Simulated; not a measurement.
# N3Sn2Mo2, PBE: a self-consistent calculation at fixed positions

Program: an electronic-structure code (development build), plane waves with its own PAW datasets. The cell is a known structure type with other elements put in, then strained and with its atoms displaced. It was generated, and needn't be a real material.

## Input

Lengths are in Å, energies in eV and positions fractional. Keys for the starting density, mixing and convergence are left out.

```yaml
crystal:
  lattice:
    - [2.858686, 4.599745, 0.10708]
    - [-2.654186, 4.481677, -0.000712]
    - [0.020987, -2.976344, 4.33119]
  atoms:
    - { symbol: "N", position: [0.992218, 0.987691, 0.494441] }
    - { symbol: "N", position: [0.528997, 0.992289, 0.515035] }
    - { symbol: "N", position: [0.988109, 0.496687, 0.496367] }
    - { symbol: Sn, position: [0.249586, 0.228695, 0.702503] }
    - { symbol: Sn, position: [0.783711, 0.760337, 0.278228] }
    - { symbol: Mo, position: [0.967108, 0.020239, 0.983066] }
    - { symbol: Mo, position: [0.499781, 0.5042, 0.491926] }
kpoints:
  mp_grid: { grid: [4, 4, 4], shift: [0.0, 0.0, 0.0] }
magnetization:
  spin_polarized: false
scf:
  occupations: { method: fermi_dirac }
  lower_state_search: "off"
hamiltonian:
  pseudopotentials: { kind: paw }
  xc: pbe
basis:
  ecutwfc: 420
```

## Result

- Free energy: -23096.1184 eV per cell, -3299.4455 eV per atom (its zero depends on the PAW datasets)
- Energy extrapolated to zero smearing: -23095.9905 eV per cell
- Valence electrons: 71
- k-points at the start of the run: 36
- Spin: not polarised

Electrons near each atom are the smooth valence density's integral over a sphere (radii in Å: N 1.02, Sn 1.40, Mo 1.40). The spheres may overlap, only waves up to 11 Å⁻¹ are summed, and the values aren't ionic charges.

| Atom | Electrons |
|---|---|
| N 1 | 5.37 |
| N 2 | 5.16 |
| N 3 | 5.14 |
| Sn 4 | 13.50 |
| Sn 5 | 13.98 |
| Mo 6 | 12.14 |
| Mo 7 | 12.13 |

Long-wave Fourier components of the smooth valence density, as its integral over the cell times exp(-iG·r), in electrons:

| h k l | d, Å | Re | Im |
|---|---|---|---|
| 1 0 0 | 4.575 | 6.34 | 3.25 |
| 0 0 1 | 4.363 | -17.4 | 0.44 |
| 0 1 0 | 4.327 | 6.10 | -0.52 |
| 1 1 -1 | 4.258 | 4.76 | 0.17 |
| 0 1 -1 | 3.813 | -4.62 | -3.19 |
| 1 0 -1 | 3.789 | -4.24 | 2.99 |
| 1 1 0 | 3.768 | -4.08 | 2.48 |
| 1 0 1 | 2.763 | 24.4 | 0.48 |
| 1 -1 0 | 2.753 | 25.4 | 0.88 |
| 2 1 -1 | 2.700 | 24.8 | -2.02 |
| 0 1 1 | 2.643 | 23.7 | 1.25 |
| 1 1 -2 | 2.627 | 23.5 | -4.54 |
| 1 2 -1 | 2.604 | 24.1 | -3.82 |
| 1 -1 1 | 2.370 | -1.12 | 1.58 |

This state isn't known to be the ground state.
